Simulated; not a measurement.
# NaBr, a composed functional: a self-consistent calculation at fixed positions

Program: an electronic-structure code (development build), plane waves with its own PAW datasets. The cell is disordered. It was generated, and needn't be a real material.

## Input

Lengths are in Å, energies in eV and positions fractional. Keys for the starting density, mixing and convergence are left out.

```yaml
crystal:
  lattice:
    - [4.294371, 0.511817, -0.151188]
    - [0.151279, 3.118423, -0.403535]
    - [0.281231, 0.850081, 4.087344]
  atoms:
    - { symbol: Na, position: [0.717249, 0.552307, 0.720362] }
    - { symbol: Br, position: [0.162338, 0.832029, 0.18282] }
kpoints:
  mp_grid: { grid: [4, 6, 4], shift: [0.0, 0.5, 0.5] }
magnetization:
  spin_polarized: false
scf:
  occupations: { method: fermi_dirac }
  lower_state_search: "off"
hamiltonian:
  pseudopotentials: { kind: paw }
  xc:
    exchange: { pbe: { weight: 1.0, kappa: 0.904, mu: 0.1578 } }
    correlation: { pbe: { weight: 1.0, beta: 0.0679 } }
basis:
  ecutwfc: 420
```

## Result

- Free energy: -4230.9751 eV per cell, -2115.4875 eV per atom (its zero depends on the PAW datasets)
- Energy extrapolated to zero smearing: -4230.9750 eV per cell
- Valence electrons: 16
- k-points at the start of the run: 48
- Spin: not polarised

Electrons near each atom are the smooth valence density's integral over a sphere (radii in Å: Na 1.40, Br 1.40). The spheres may overlap, only waves up to 11 Å⁻¹ are summed, and the values aren't ionic charges.

| Atom | Electrons |
|---|---|
| Na 1 | 8.15 |
| Br 2 | 6.10 |

Long-wave Fourier components of the smooth valence density, as the integral over the cell of the density times exp(-iG·r), in electrons:

| h k l | d, Å | Re | Im |
|---|---|---|---|
| 1 0 0 | 4.261 | 0.97 | 3.26 |
| 0 0 1 | 4.167 | 0.53 | 3.05 |
| 0 1 0 | 3.095 | -4.88 | 4.87 |
| 1 0 1 | 3.047 | -7.81 | -4.96 |
| 1 0 -1 | 2.916 | 9.21 | 0.47 |
| 1 1 0 | 2.728 | 1.55 | -6.27 |
| 0 1 1 | 2.573 | 1.11 | -6.36 |
| 0 1 -1 | 2.404 | 2.01 | 6.56 |
| 1 1 1 | 2.384 | 6.70 | -1.03 |
| 1 -1 0 | 2.327 | 2.32 | -6.37 |
| 1 1 -1 | 2.193 | -5.00 | 2.80 |
| 2 0 0 | 2.130 | -5.56 | -3.12 |
| 0 0 2 | 2.083 | -5.71 | -2.67 |
| 1 -1 -1 | 2.058 | -4.62 | -2.55 |

This state isn't known to be the ground state.
